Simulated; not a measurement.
# AsBO4, r2SCAN: a self-consistent calculation at fixed positions

Program: an electronic-structure code (development build), plane waves with its own PAW datasets. The cell is a known structure type with other elements put in, at an estimated volume, with no exact symmetry. It was generated, and needn't be a real material.

## Input

Lengths are in Å, energies in eV and positions fractional. Keys for the starting density, mixing and convergence are left out.

```yaml
crystal:
  lattice:
    - [0.04904723, 4.4275726, -0.06868034]
    - [4.30731195, 0.04904723, 0.00125519]
    - [2.17722191, 2.29065992, -3.29044431]
  atoms:
    - { symbol: As, position: [0.032699, 0.979192, 0.996688] }
    - { symbol: B, position: [0.756305, 0.263812, 0.529363] }
    - { symbol: O, position: [0.380405, 0.312659, 0.725113] }
    - { symbol: O, position: [0.686873, 0.06923, 0.325548] }
    - { symbol: O, position: [0.909842, 0.004359, 0.680459] }
    - { symbol: O, position: [0.022258, 0.592442, 0.288421] }
kpoints:
  mp_grid: { grid: [5, 5, 6], shift: [0.0, 0.0, 0.5] }
magnetization:
  spin_polarized: false
scf:
  occupations: { method: methfessel_paxton, width: 0.1365 }
  lower_state_search: "off"
hamiltonian:
  pseudopotentials: { kind: paw }
  xc: r2scan
basis:
  ecutwfc: 500
```

## Result

- Free energy: -7293.5357 eV per cell, -1215.5893 eV per atom (its zero depends on the PAW datasets)
- Energy extrapolated to zero smearing: -7293.5357 eV per cell
- Valence electrons: 42
- k-points at the start of the run: 75
- Spin: not polarised

Electrons near each atom are the smooth valence density's integral over a sphere (radii in Å: As 1.40, B 1.15, O 0.95). The spheres may overlap, only waves up to 11 Å⁻¹ are summed, and the values aren't ionic charges.

| Atom | Electrons |
|---|---|
| As 1 | 17.89 |
| B 2 | 5.29 |
| O 3 | 6.13 |
| O 4 | 5.89 |
| O 5 | 6.00 |
| O 6 | 6.25 |

Long-wave Fourier components of the smooth valence density, as its integral over the cell times exp(-iG·r), in electrons:

| h k l | d, Å | Re | Im |
|---|---|---|---|
| 1 0 1 | 3.715 | 13.2 | -8.82 |
| 1 0 0 | 3.607 | 14.1 | 2.43 |
| 0 1 0 | 3.594 | 13.9 | -4.11 |
| 0 1 1 | 3.590 | 13.4 | 6.62 |
| 0 0 1 | 3.256 | 2.96 | 0.53 |
| 1 1 1 | 3.122 | 8.87 | 0.51 |
| 1 -1 0 | 3.052 | 8.65 | -1.45 |
| 1 1 2 | 2.278 | 8.66 | -12.4 |
| 1 -1 1 | 2.252 | 8.69 | 7.56 |
| 1 1 0 | 2.229 | 7.69 | 10.4 |
| 2 0 1 | 2.212 | -1.90 | -3.27 |
| 1 -1 -1 | 2.202 | 7.92 | -15.1 |
| 0 2 1 | 2.153 | -1.87 | 0.97 |
| 1 0 2 | 1.973 | 4.20 | -1.95 |

This state isn't known to be the ground state.
